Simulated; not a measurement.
# Mn2Ba4Te2O12, PBE: a self-consistent calculation at fixed positions

Program: an electronic-structure code (development build), plane waves with its own PAW datasets. The cell is a slab in vacuum. It was generated, and needn't be a real material.

## Input

Lengths are in Å, energies in eV and positions fractional. Keys for the starting density, mixing and convergence are left out.

```yaml
crystal:
  lattice:
    - [5.734991, 0.0, 0.0]
    - [-0.0106, 8.104135, 0.0]
    - [0.0, 0.0, 13.308221]
  atoms:
    - { symbol: Mn, position: [0.377059, 0.615869, 0.172442] }
    - { symbol: Mn, position: [0.874192, 0.102418, 0.374231] }
    - { symbol: Ba, position: [0.878275, 0.879741, 0.171949] }
    - { symbol: Ba, position: [0.37352, 0.377922, 0.375682] }
    - { symbol: Ba, position: [0.891198, 0.369945, 0.1596] }
    - { symbol: Ba, position: [0.383091, 0.86795, 0.383494] }
    - { symbol: Te, position: [0.390053, 0.110619, 0.164393] }
    - { symbol: Te, position: [0.901715, 0.602618, 0.384167] }
    - { symbol: O, position: [0.371482, 0.336635, 0.165388] }
    - { symbol: O, position: [0.899762, 0.846701, 0.374515] }
    - { symbol: O, position: [0.093713, 0.62802, 0.053345] }
    - { symbol: O, position: [0.625034, 0.106287, 0.270293] }
    - { symbol: O, position: [0.613389, 0.105819, 0.064275] }
    - { symbol: O, position: [0.109029, 0.619257, 0.279882] }
    - { symbol: O, position: [0.148968, 0.112272, 0.065046] }
    - { symbol: O, position: [0.661256, 0.621278, 0.27813] }
    - { symbol: O, position: [0.373119, 0.88808, 0.175421] }
    - { symbol: O, position: [0.875861, 0.382587, 0.376021] }
    - { symbol: O, position: [0.644324, 0.633824, 0.045924] }
    - { symbol: O, position: [0.133326, 0.123294, 0.266866] }
kpoints:
  mp_grid: { grid: [3, 3, 1], shift: [0.5, 0.0, 0.0] }
magnetization:
  spin_polarized: false
scf:
  occupations: { method: fermi_dirac }
  lower_state_search: "off"
hamiltonian:
  pseudopotentials: { kind: paw }
  xc: pbe
basis:
  ecutwfc: 420
```

## Result

- Free energy: -52356.6011 eV per cell, -2617.8301 eV per atom (its zero depends on the PAW datasets)
- Energy extrapolated to zero smearing: -52356.1585 eV per cell
- Valence electrons: 174
- k-points at the start of the run: 5
- Spin: not polarised

Electrons near each atom are the smooth valence density's integral over a sphere (radii in Å: Mn 1.40, Ba 1.40, Te 1.40, O 0.95). The spheres may overlap, only waves up to 11 Å⁻¹ are summed, and the values aren't ionic charges.

| Atom | Electrons |
|---|---|
| Mn 1 | 14.11 |
| Mn 2 | 14.39 |
| Ba 3 | 7.44 |
| Ba 4 | 7.39 |
| Ba 5 | 7.39 |
| Ba 6 | 7.38 |
| Te 7 | 15.81 |
| Te 8 | 15.27 |
| O 9 | 5.76 |
| O 10 | 5.70 |
| O 11 | 5.30 |
| O 12 | 5.74 |
| O 13 | 5.66 |
| O 14 | 5.80 |
| O 15 | 5.60 |
| O 16 | 5.69 |
| O 17 | 5.79 |
| O 18 | 5.81 |
| O 19 | 5.27 |
| O 20 | 5.69 |

Long-wave Fourier components of the smooth valence density, as the integral over the cell of the density times exp(-iG·r), in electrons:

| h k l | d, Å | Re | Im |
|---|---|---|---|
| 0 0 1 | 13.308 | 5.43 | -126 |
| 0 1 0 | 8.104 | 2.20 | 1.48 |
| 0 1 1 | 6.922 | 3.43 | -5.20 |
| 0 1 -1 | 6.922 | 4.01 | 0.42 |
| 0 0 2 | 6.654 | -30.2 | -0.15 |
| 1 0 0 | 5.735 | 3.39 | -0.04 |
| 1 0 1 | 5.267 | -24.6 | -17.7 |
| 1 0 -1 | 5.267 | -18.3 | -18.7 |
| 0 1 2 | 5.143 | -7.07 | -3.40 |
| 0 1 -2 | 5.143 | 1.54 | 7.13 |
| 1 -1 0 | 4.684 | -3.78 | -4.64 |
| 1 1 0 | 4.678 | -7.77 | 2.66 |
| 0 0 3 | 4.436 | 3.88 | -32.8 |
| 1 -1 1 | 4.418 | -0.45 | 0.65 |

This state isn't known to be the ground state. Spin polarisation was switched off, and a magnetic state may lie much lower.
